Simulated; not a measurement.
# Ca4C2, HSE06: a self-consistent calculation at fixed positions

Program: an electronic-structure code (development build), plane waves with its own PAW datasets. The cell is a known structure type with other elements put in, at an estimated volume. It was generated, and needn't be a real material.

## Input

Lengths are in Å, energies in eV and positions fractional. Keys for the starting density, mixing and convergence are left out.

```yaml
crystal:
  lattice:
    - [3.70005, 0.0, 0.0]
    - [0.0, 5.679268, 0.0]
    - [0.0, 0.0, 5.582453]
  atoms:
    - { symbol: Ca, position: [0.0, 0.347, 0.258] }
    - { symbol: Ca, position: [0.5, 0.153, 0.758] }
    - { symbol: Ca, position: [0.0, 0.653, 0.742] }
    - { symbol: Ca, position: [0.5, 0.847, 0.242] }
    - { symbol: C, position: [0.0, 0.0, 0.0] }
    - { symbol: C, position: [0.5, 0.5, 0.5] }
kpoints:
  mp_grid: { grid: [4, 2, 2], shift: [0, 0, 0] }
magnetization:
  spin_polarized: false
scf:
  occupations: { method: fermi_dirac }
hamiltonian:
  pseudopotentials: { kind: paw }
  xc: hse06
basis:
  ecutwfc: 420
```

## Result

The hybrid ran on the mesh above. Its free energy and density were then corrected to a 5×3×3 mesh, by adding the change that a PBE run showed between the two meshes.

- Free energy: -7769.1313 eV per cell, -1294.8552 eV per atom (its zero depends on the PAW datasets)
- Valence electrons: 48
- k-points at the start of the run: 12
- Spin: not polarised

Electrons near each atom are the smooth valence density's integral over a sphere (radii in Å: Ca 1.40, C 1.06). The spheres may overlap, only waves up to 11 Å⁻¹ are summed, and the values aren't ionic charges.

| Atom | Electrons |
|---|---|
| Ca 1 | 8.67 |
| Ca 2 | 8.67 |
| Ca 3 | 8.67 |
| Ca 4 | 8.67 |
| C 5 | 3.62 |
| C 6 | 3.62 |

Long-wave Fourier components of the smooth valence density, as its integral over the cell times exp(-iG·r), in electrons:

| h k l | d, Å | Re | Im |
|---|---|---|---|
| 0 1 1 | 3.981 | 7.65 | 0.00 |
| 0 1 -1 | 3.981 | 7.65 | 0.00 |
| 1 1 0 | 3.100 | -8.00 | 0.00 |
| 1 -1 0 | 3.100 | -8.00 | 0.00 |
| 1 0 1 | 3.084 | 4.05 | 0.00 |
| 1 0 -1 | 3.084 | 4.05 | 0.00 |
| 0 2 0 | 2.840 | -2.88 | 0.00 |
| 0 0 2 | 2.791 | -16.8 | 0.00 |
| 1 1 1 | 2.710 | -16.9 | 0.00 |
| 1 1 -1 | 2.710 | 16.9 | 0.00 |
| 1 -1 1 | 2.710 | 16.9 | 0.00 |
| 1 -1 -1 | 2.710 | -16.9 | 0.00 |
| 0 2 1 | 2.531 | 18.1 | 0.00 |
| 0 2 -1 | 2.531 | -18.1 | 0.00 |

This state isn't known to be the ground state.
